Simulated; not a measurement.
# Cr2S4Na2, a composed functional: a self-consistent calculation at fixed positions

Program: an electronic-structure code (development build), plane waves with its own PAW datasets. The cell is a crystal's, with a point defect. It was generated, and needn't be a real material. It carries a charge of +1 e.

## Input

Lengths are in Å, energies in eV and positions fractional. Keys for the starting density, mixing and convergence are left out.

```yaml
crystal:
  lattice:
    - [-0.951653, -0.188356, 6.031803]
    - [0.935216, -3.47812, -0.03515]
    - [6.887696, -0.04915, -0.048392]
  atoms:
    - { symbol: Cr, position: [0.990537, 0.950661, 0.998133] }
    - { symbol: S, position: [0.505261, 0.495229, 0.99478] }
    - { symbol: Na, position: [0.248574, 0.299504, 0.471111] }
    - { symbol: Na, position: [0.788879, 0.738305, 0.502186] }
    - { symbol: S, position: [0.134667, 0.628504, 0.783405] }
    - { symbol: Cr, position: [0.646896, 0.085073, 0.786091] }
    - { symbol: S, position: [0.389083, 0.947524, 0.208506] }
    - { symbol: S, position: [0.873725, 0.363805, 0.194043] }
kpoints:
  mp_grid: { grid: [3, 5, 3], shift: [0.5, 0.0, 0.5] }
magnetization:
  spin_polarized: false
scf:
  occupations: { method: fermi_dirac, width: 0.1117 }
  lower_state_search: "off"
hamiltonian:
  pseudopotentials: { kind: paw }
  xc: { exchange: { rpbe: 0.35, pbe: 0.65 }, correlation: lyp }
total_charge: 1
basis:
  ecutwfc: 420
```

## Result

- Free energy: -13361.0751 eV per cell, -1670.1344 eV per atom (its zero depends on the PAW datasets)
- Energy extrapolated to zero smearing: -13360.8898 eV per cell
- Valence electrons: 69
- k-points at the start of the run: 23
- Spin: not polarised

Electrons near each atom are the smooth valence density's integral over a sphere (radii in Å: Cr 1.40, S 1.32, Na 1.40). The spheres may overlap, only waves up to 11 Å⁻¹ are summed, and the values aren't ionic charges.

| Atom | Electrons |
|---|---|
| Cr 1 | 13.30 |
| S 2 | 5.25 |
| Na 3 | 8.34 |
| Na 4 | 8.38 |
| S 5 | 5.25 |
| Cr 6 | 13.09 |
| S 7 | 5.23 |
| S 8 | 5.33 |

Long-wave Fourier components of the smooth valence density, as the integral over the cell of the density times exp(-iG·r), in electrons:

| h k l | d, Å | Re | Im |
|---|---|---|---|
| 0 0 1 | 6.550 | 8.30 | 6.54 |
| 1 0 0 | 6.026 | 5.10 | 7.24 |
| 1 0 -1 | 4.846 | 11.9 | 6.42 |
| 1 0 1 | 4.113 | -2.45 | -0.84 |
| 0 1 1 | 3.474 | 11.0 | 7.10 |
| 0 1 0 | 3.470 | 11.5 | -0.83 |
| 0 0 2 | 3.275 | 9.44 | 5.10 |
| 1 0 -2 | 3.097 | 12.1 | -1.91 |
| 1 -1 -1 | 3.094 | -0.99 | 5.24 |
| 1 1 0 | 3.039 | -3.63 | 13.6 |
| 2 0 0 | 3.013 | -3.22 | -2.46 |
| 1 -1 0 | 2.976 | 7.92 | 0.51 |
| 1 1 1 | 2.932 | 7.66 | 3.12 |
| 2 0 -1 | 2.924 | 7.48 | -1.28 |

This state isn't known to be the ground state. Spin polarisation was switched off, and a magnetic state may lie much lower.
